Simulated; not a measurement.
# Fe2O4, r2SCAN: a self-consistent calculation at fixed positions

Program: an electronic-structure code (development build), plane waves with its own PAW datasets. The cell is a known structure type with other elements put in, at an estimated volume. It was generated, and needn't be a real material.

## Input

Lengths are in Å, energies in eV and positions fractional. Keys for the starting density, mixing and convergence are left out.

```yaml
crystal:
  lattice:
    - [4.62412168, 0.0, 0.0]
    - [0.0, 4.62412168, 0.0]
    - [0.0, 0.0, 3.03967414]
  atoms:
    - { symbol: Fe, position: [0.0, 0.0, 0.0], spin: 4.0 }
    - { symbol: Fe, position: [0.5, 0.5, 0.5], spin: 4.0 }
    - { symbol: O, position: [0.304, 0.304, 0.0] }
    - { symbol: O, position: [0.696, 0.696, 0.0] }
    - { symbol: O, position: [0.804, 0.196, 0.5] }
    - { symbol: O, position: [0.196, 0.804, 0.5] }
kpoints:
  mp_grid: { grid: [4, 4, 6], shift: [0.0, 0.0, 0.5] }
magnetization:
  spin_polarized: true
scf:
  occupations: { method: fermi_dirac, width: 0.0775 }
hamiltonian:
  pseudopotentials: { kind: paw }
  xc: r2scan
basis:
  ecutwfc: 500
```

## Result

- Free energy: -11243.2150 eV per cell, -1873.8692 eV per atom (its zero depends on the PAW datasets)
- Energy extrapolated to zero smearing: -11243.2021 eV per cell
- Valence electrons: 56
- k-points at the start of the run: 18
- Spin: collinear
- Total spin moment of the cell: about 8.0 μB

Electrons near each atom are the smooth valence density's integral over a sphere (radii in Å: Fe 1.40, O 0.95). The spheres may overlap, only waves up to 11 Å⁻¹ are summed, and the values aren't ionic charges. The spin moments are the program's own, from other spheres that don't overlap.

| Atom | Electrons | Spin moment, μB |
|---|---|---|
| Fe 1 | 15.89 | 3.40 |
| Fe 2 | 15.89 | 3.40 |
| O 3 | 5.62 | 0.16 |
| O 4 | 5.62 | 0.16 |
| O 5 | 5.62 | 0.16 |
| O 6 | 5.62 | 0.16 |

Long-wave Fourier components of the smooth valence density, as its integral over the cell times exp(-iG·r), in electrons:

| h k l | d, Å | Re | Im |
|---|---|---|---|
| 1 1 0 | 3.270 | 25.1 | 0.00 |
| 1 -1 0 | 3.270 | 25.1 | 0.00 |
| 0 1 1 | 2.540 | 14.9 | 0.00 |
| 0 1 -1 | 2.540 | 14.9 | 0.00 |
| 1 0 1 | 2.540 | 14.9 | 0.00 |
| 1 0 -1 | 2.540 | 14.9 | 0.00 |
| 0 2 0 | 2.312 | 7.77 | 0.00 |
| 2 0 0 | 2.312 | 7.77 | 0.00 |
| 1 1 1 | 2.226 | -12.2 | 0.00 |
| 1 1 -1 | 2.226 | -12.2 | 0.00 |
| 1 -1 1 | 2.226 | 12.2 | 0.00 |
| 1 -1 -1 | 2.226 | 12.2 | 0.00 |
| 1 2 0 | 2.068 | 7.44 | 0.00 |
| 1 -2 0 | 2.068 | -7.44 | 0.00 |

This state isn't known to be the ground state.
